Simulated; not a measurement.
# Ce2Cr2B6, PBE: a self-consistent calculation at fixed positions

Program: an electronic-structure code (development build), plane waves with its own PAW datasets. The cell is a known structure type with other elements put in, then strained and with its atoms displaced. It was generated, and needn't be a real material.

## Input

Lengths are in Å, energies in eV and positions fractional. Keys for the starting density, mixing and convergence are left out.

```yaml
crystal:
  lattice:
    - [5.474207, -0.007236, 0.006461]
    - [-2.74337, 4.706165, 0.015705]
    - [0.006011, 0.020344, 5.041119]
  atoms:
    - { symbol: Ce, position: [0.328715, 0.664605, 0.744561] }
    - { symbol: Ce, position: [0.666535, 0.345672, 0.256383] }
    - { symbol: Cr, position: [0.008281, 0.992511, 0.99349] }
    - { symbol: Cr, position: [0.994244, 0.992304, 0.4757] }
    - { symbol: B, position: [0.181985, 0.383631, 0.251474] }
    - { symbol: B, position: [0.802512, 0.182765, 0.74847] }
    - { symbol: B, position: [0.630275, 0.819905, 0.251397] }
    - { symbol: B, position: [0.767211, 0.600379, 0.719271] }
    - { symbol: B, position: [0.203189, 0.812515, 0.244356] }
    - { symbol: B, position: [0.382059, 0.208873, 0.72907] }
kpoints:
  mp_grid: { grid: [4, 4, 4], shift: [0.0, 0.5, 0.0] }
magnetization:
  spin_polarized: false
scf:
  occupations: { method: methfessel_paxton, width: 0.2956 }
  lower_state_search: "off"
hamiltonian:
  pseudopotentials: { kind: paw }
  xc: pbe
basis:
  ecutwfc: 420
```

## Result

- Free energy: -20842.1281 eV per cell, -2084.2128 eV per atom (its zero depends on the PAW datasets)
- Energy extrapolated to zero smearing: -20842.1362 eV per cell
- Valence electrons: 70
- k-points at the start of the run: 32
- Spin: not polarised

Electrons near each atom are the smooth valence density's integral over a sphere (radii in Å: Ce 1.40, Cr 1.40, B 1.15). The spheres may overlap, only waves up to 11 Å⁻¹ are summed, and the values aren't ionic charges.

| Atom | Electrons |
|---|---|
| Ce 1 | 9.41 |
| Ce 2 | 9.42 |
| Cr 3 | 13.81 |
| Cr 4 | 13.98 |
| B 5 | 2.60 |
| B 6 | 2.53 |
| B 7 | 2.66 |
| B 8 | 2.64 |
| B 9 | 2.65 |
| B 10 | 2.64 |

Long-wave Fourier components of the smooth valence density, as its integral over the cell times exp(-iG·r), in electrons:

| h k l | d, Å | Re | Im |
|---|---|---|---|
| 0 0 1 | 5.041 | -1.22 | -1.40 |
| 1 -1 0 | 4.737 | 16.3 | -1.28 |
| 1 0 0 | 4.726 | 15.1 | -0.02 |
| 0 1 0 | 4.702 | 14.8 | 1.13 |
| 1 0 1 | 3.458 | 6.54 | -2.76 |
| 1 -1 -1 | 3.455 | 6.17 | 0.61 |
| 0 1 1 | 3.453 | -4.89 | -1.08 |
| 1 -1 1 | 3.448 | -6.25 | -1.51 |
| 1 0 -1 | 3.437 | -5.58 | 0.38 |
| 0 1 -1 | 3.425 | 5.97 | 1.29 |
| 2 -1 0 | 2.737 | 22.9 | 0.07 |
| 1 -2 0 | 2.724 | 22.8 | -0.88 |
| 1 1 0 | 2.717 | 23.1 | 0.43 |
| 0 0 2 | 2.521 | 4.29 | 2.54 |

This state isn't known to be the ground state.
